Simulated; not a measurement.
# Cu2Si2Sr, a composed functional: a self-consistent calculation at fixed positions

Program: an electronic-structure code (development build), plane waves with its own PAW datasets. The cell is strained, with displaced atoms. It was generated, and needn't be a real material.

## Input

Lengths are in Å, energies in eV and positions fractional. Keys for the starting density, mixing and convergence are left out.

```yaml
crystal:
  lattice:
    - [-0.03455, 4.120051, -0.018362]
    - [4.19834, -0.03455, -0.015166]
    - [2.09995, 2.064611, -4.957244]
  atoms:
    - { symbol: Cu, position: [0.707213, 0.21913, 0.500244], spin: 1.0 }
    - { symbol: Cu, position: [0.317235, 0.751882, 0.488892], spin: 1.0 }
    - { symbol: Si, position: [0.3588, 0.373315, 0.250834] }
    - { symbol: Si, position: [0.598536, 0.595638, 0.764132] }
    - { symbol: Sr, position: [0.990595, 0.951447, 0.956144] }
kpoints:
  mp_grid: { grid: [3, 3, 2], shift: [0, 0, 0] }
magnetization:
  spin_polarized: true
scf:
  occupations: { method: methfessel_paxton, width: 0.0748 }
hamiltonian:
  pseudopotentials: { kind: paw }
  xc:
    exchange: pbe
    correlation: pbe
    exx: { coeff: 0.259, omega: 0.325 }
basis:
  ecutwfc: 420
```

## Result

The hybrid ran on the mesh above. Its free energy and density were then corrected to a 5×5×4 mesh, by adding the change that a PBE run showed between the two meshes.

- Free energy: -18068.6827 eV per cell, -3613.7365 eV per atom (its zero depends on the PAW datasets)
- Valence electrons: 56
- k-points at the start of the run: 10
- Spin: collinear
- Total spin moment of the cell: about 0.1 μB

Electrons near each atom are the smooth valence density's integral over a sphere (radii in Å: Cu 1.40, Si 1.40, Sr 1.40). The spheres may overlap, only waves up to 11 Å⁻¹ are summed, and the values aren't ionic charges. The spin moments are the program's own, from other spheres that don't overlap.

| Atom | Electrons | Spin moment, μB |
|---|---|---|
| Cu 1 | 18.82 | 0.01 |
| Cu 2 | 18.85 | 0.01 |
| Si 3 | 3.51 | 0.01 |
| Si 4 | 3.58 | 0.01 |
| Sr 5 | 8.20 | 0.01 |

Long-wave Fourier components of the smooth valence density, as its integral over the cell times exp(-iG·r), in electrons:

| h k l | d, Å | Re | Im |
|---|---|---|---|
| 0 0 1 | 4.940 | -27.0 | 0.80 |
| 0 1 1 | 3.874 | 0.32 | 2.92 |
| 0 1 0 | 3.853 | 6.15 | 1.84 |
| 1 0 1 | 3.814 | 12.8 | 1.30 |
| 1 0 0 | 3.790 | -7.53 | 0.84 |
| 1 -1 0 | 2.965 | -21.3 | 3.71 |
| 1 1 1 | 2.916 | -20.9 | 1.72 |
| 0 1 2 | 2.600 | 4.25 | 3.01 |
| 1 0 2 | 2.584 | -3.47 | 2.27 |
| 0 1 -1 | 2.582 | 0.76 | 0.00 |
| 1 0 -1 | 2.561 | 14.4 | -1.75 |
| 1 -1 1 | 2.544 | 29.8 | -3.40 |
| 1 -1 -1 | 2.541 | 28.5 | -7.00 |
| 1 1 2 | 2.524 | 26.9 | 4.90 |

This state isn't known to be the ground state.
